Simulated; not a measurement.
# BeLiMgPd, PBE: a self-consistent calculation at fixed positions

Program: an electronic-structure code (development build), plane waves with its own PAW datasets. The cell is a known structure type with other elements put in, then strained and with its atoms displaced. It was generated, and needn't be a real material.

## Input

Lengths are in Å, energies in eV and positions fractional. Keys for the starting density, mixing and convergence are left out.

```yaml
crystal:
  lattice:
    - [0.022277, 2.94163, 2.881939]
    - [2.899515, 0.018307, 2.885909]
    - [2.920023, 2.966108, -0.002201]
  atoms:
    - { symbol: Be, position: [0.953376, 0.012081, 0.963809] }
    - { symbol: Li, position: [0.753515, 0.748685, 0.758961] }
    - { symbol: Mg, position: [0.454499, 0.485003, 0.608117] }
    - { symbol: Pd, position: [0.22806, 0.29737, 0.247609] }
kpoints:
  mp_grid: { grid: [5, 5, 5], shift: [0.0, 0.0, 0.0] }
magnetization:
  spin_polarized: false
scf:
  occupations: { method: fermi_dirac }
  lower_state_search: "off"
hamiltonian:
  pseudopotentials: { kind: paw }
  xc: pbe
basis:
  ecutwfc: 420
```

## Result

- Free energy: -9194.0531 eV per cell, -2298.5133 eV per atom (its zero depends on the PAW datasets)
- Energy extrapolated to zero smearing: -9194.0253 eV per cell
- Valence electrons: 33
- k-points at the start of the run: 63
- Spin: not polarised

Electrons near each atom are the smooth valence density's integral over a sphere (radii in Å: Be 1.31, Li 1.40, Mg 1.40, Pd 1.40). The spheres may overlap, only waves up to 11 Å⁻¹ are summed, and the values aren't ionic charges.

| Atom | Electrons |
|---|---|
| Be 1 | 1.94 |
| Li 2 | 3.19 |
| Mg 3 | 9.69 |
| Pd 4 | 17.58 |

Long-wave Fourier components of the smooth valence density, as its integral over the cell times exp(-iG·r), in electrons:

| h k l | d, Å | Re | Im |
|---|---|---|---|
| 0 0 1 | 3.377 | -4.74 | -5.77 |
| 1 1 1 | 3.374 | -4.79 | 13.1 |
| 0 1 0 | 3.346 | -10.4 | -10.8 |
| 1 0 0 | 3.340 | -4.67 | -12.4 |
| 1 0 1 | 2.945 | -6.23 | -4.04 |
| 0 1 1 | 2.898 | -6.38 | -0.54 |
| 1 1 0 | 2.885 | -5.98 | 4.56 |
| 1 1 2 | 2.081 | 12.5 | -5.98 |
| 0 1 -1 | 2.063 | 13.0 | 1.79 |
| 2 1 1 | 2.058 | 15.0 | -0.21 |
| 1 -1 0 | 2.051 | 14.2 | 4.29 |
| 1 2 1 | 2.045 | 14.1 | -4.49 |
| 1 0 -1 | 2.044 | 12.3 | 5.73 |
| 1 0 2 | 1.778 | -3.79 | 9.20 |

This state isn't known to be the ground state.
